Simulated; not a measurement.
# Br4Se4Sb4, a composed functional: a self-consistent calculation at fixed positions

Program: an electronic-structure code (development build), plane waves with its own PAW datasets. The cell is a known structure type with other elements put in, then strained and with its atoms displaced. It was generated, and needn't be a real material.

## Input

Lengths are in Å, energies in eV and positions fractional. Keys for the starting density, mixing and convergence are left out.

```yaml
crystal:
  lattice:
    - [8.39014, 0.11496, -0.008108]
    - [0.136355, 9.898415, 0.011235]
    - [-0.0039, 0.004556, 4.02451]
  atoms:
    - { symbol: Br, position: [0.528115, 0.825418, 0.213684] }
    - { symbol: Br, position: [0.448907, 0.156923, 0.771286] }
    - { symbol: Br, position: [0.033233, 0.681706, 0.193052] }
    - { symbol: Br, position: [0.022618, 0.318873, 0.750498] }
    - { symbol: Se, position: [0.841515, 0.039407, 0.283977] }
    - { symbol: Se, position: [0.138927, 0.93933, 0.75634] }
    - { symbol: Se, position: [0.316497, 0.468278, 0.147933] }
    - { symbol: Se, position: [0.661718, 0.543455, 0.810726] }
    - { symbol: Sb, position: [0.126289, 0.114456, 0.226814] }
    - { symbol: Sb, position: [0.844681, 0.8404, 0.716112] }
    - { symbol: Sb, position: [0.629796, 0.357465, 0.168986] }
    - { symbol: Sb, position: [0.373023, 0.645853, 0.752546] }
kpoints:
  mp_grid: { grid: [2, 2, 5], shift: [0.0, 0.0, 0.5] }
magnetization:
  spin_polarized: false
scf:
  occupations: { method: fermi_dirac }
  lower_state_search: "off"
hamiltonian:
  pseudopotentials: { kind: paw }
  xc: { exchange: r2scan, correlation: pbe }
basis:
  ecutwfc: 500
```

## Result

- Free energy: -59078.5771 eV per cell, -4923.2148 eV per atom (its zero depends on the PAW datasets)
- Energy extrapolated to zero smearing: -59078.5768 eV per cell
- Valence electrons: 152
- k-points at the start of the run: 12
- Spin: not polarised

Electrons near each atom are the smooth valence density's integral over a sphere (radii in Å: Br 1.40, Se 1.40, Sb 1.40). The spheres may overlap, only waves up to 11 Å⁻¹ are summed, and the values aren't ionic charges.

| Atom | Electrons |
|---|---|
| Br 1 | 6.08 |
| Br 2 | 6.03 |
| Br 3 | 6.11 |
| Br 4 | 6.09 |
| Se 5 | 15.10 |
| Se 6 | 15.14 |
| Se 7 | 15.07 |
| Se 8 | 15.21 |
| Sb 9 | 12.97 |
| Sb 10 | 12.82 |
| Sb 11 | 12.89 |
| Sb 12 | 12.96 |

Long-wave Fourier components of the smooth valence density, as its integral over the cell times exp(-iG·r), in electrons:

| h k l | d, Å | Re | Im |
|---|---|---|---|
| 0 1 0 | 9.896 | 1.26 | 6.11 |
| 1 0 0 | 8.388 | 2.38 | -1.25 |
| 1 1 0 | 6.487 | 39.4 | 1.46 |
| 1 -1 0 | 6.314 | 41.8 | 1.51 |
| 0 2 0 | 4.948 | 25.5 | -0.31 |
| 1 2 0 | 4.314 | -9.12 | -0.07 |
| 1 -2 0 | 4.211 | 13.1 | -4.86 |
| 2 0 0 | 4.194 | -10.8 | -5.57 |
| 0 0 1 | 4.024 | 17.8 | 3.45 |
| 2 1 0 | 3.900 | -10.2 | -1.09 |
| 2 -1 0 | 3.824 | 20.6 | 2.42 |
| 0 1 1 | 3.731 | -45.7 | -8.45 |
| 0 1 -1 | 3.725 | 12.2 | -0.13 |
| 1 0 -1 | 3.631 | -10.9 | -2.18 |

This state isn't known to be the ground state.
